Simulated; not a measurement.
# KBr6YCs2, a composed functional: a self-consistent calculation at fixed positions

Program: an electronic-structure code (development build), plane waves with its own PAW datasets. The cell is a known structure type with other elements put in, at an estimated volume. It was generated, and needn't be a real material.

## Input

Lengths are in Å, energies in eV and positions fractional. Keys for the starting density, mixing and convergence are left out.

```yaml
crystal:
  lattice:
    - [0.0, 5.726647, 5.726647]
    - [5.726647, 0.0, 5.726647]
    - [5.726647, 5.726647, 0.0]
  atoms:
    - { symbol: K, position: [0.5, 0.5, 0.5] }
    - { symbol: Br, position: [0.7554, 0.2446, 0.2446] }
    - { symbol: Br, position: [0.2446, 0.7554, 0.2446] }
    - { symbol: Br, position: [0.2446, 0.7554, 0.7554] }
    - { symbol: Br, position: [0.7554, 0.2446, 0.7554] }
    - { symbol: Br, position: [0.2446, 0.2446, 0.7554] }
    - { symbol: Br, position: [0.7554, 0.7554, 0.2446] }
    - { symbol: "Y", position: [0.0, 0.0, 0.0] }
    - { symbol: Cs, position: [0.25, 0.25, 0.25] }
    - { symbol: Cs, position: [0.75, 0.75, 0.75] }
kpoints:
  mp_grid: { grid: [2, 2, 2], shift: [0, 0, 0] }
magnetization:
  spin_polarized: false
scf:
  occupations: { method: fermi_dirac, width: 0.1 }
hamiltonian:
  pseudopotentials: { kind: paw }
  xc:
    exchange: pbe
    correlation: pbe
    exx: { coeff: 0.43, omega: 0.261 }
basis:
  ecutwfc: 420
```

## Result

The hybrid ran on the mesh above. Its free energy and density were then corrected to a 3×3×3 mesh, by adding the change that a PBE run showed between the two meshes.

- Free energy: -33489.2580 eV per cell, -3348.9258 eV per atom (its zero depends on the PAW datasets)
- Valence electrons: 80
- k-points at the start of the run: 3
- Spin: not polarised

Electrons near each atom are the smooth valence density's integral over a sphere (radii in Å: K 1.40, Br 1.40, Y 1.40, Cs 1.40). The spheres may overlap, only waves up to 11 Å⁻¹ are summed, and the values aren't ionic charges.

| Atom | Electrons |
|---|---|
| K 1 | 7.95 |
| Br 2 | 6.16 |
| Br 3 | 6.16 |
| Br 4 | 6.16 |
| Br 5 | 6.16 |
| Br 6 | 6.16 |
| Br 7 | 6.16 |
| Y 8 | 8.68 |
| Cs 9 | 6.67 |
| Cs 10 | 6.67 |

Long-wave Fourier components of the smooth valence density, as its integral over the cell times exp(-iG·r), in electrons:

| h k l | d, Å | Re | Im |
|---|---|---|---|
| 0 0 1 | 6.613 | 2.42 | 0.00 |
| 0 1 0 | 6.613 | 2.42 | 0.00 |
| 1 0 0 | 6.613 | 2.42 | 0.00 |
| 1 1 1 | 6.613 | 2.42 | 0.00 |
| 0 1 1 | 5.727 | 14.3 | 0.00 |
| 1 0 1 | 5.727 | 14.3 | 0.00 |
| 1 1 0 | 5.727 | 14.3 | 0.00 |
| 1 2 1 | 4.049 | 13.6 | 0.00 |
| 2 1 1 | 4.049 | 13.6 | 0.00 |
| 0 1 -1 | 4.049 | 13.6 | 0.00 |
| 1 0 -1 | 4.049 | 13.6 | 0.00 |
| 1 1 2 | 4.049 | 13.6 | 0.00 |
| 1 -1 0 | 4.049 | 13.6 | 0.00 |
| 0 0 2 | 3.306 | -16.4 | 0.00 |

This state isn't known to be the ground state.
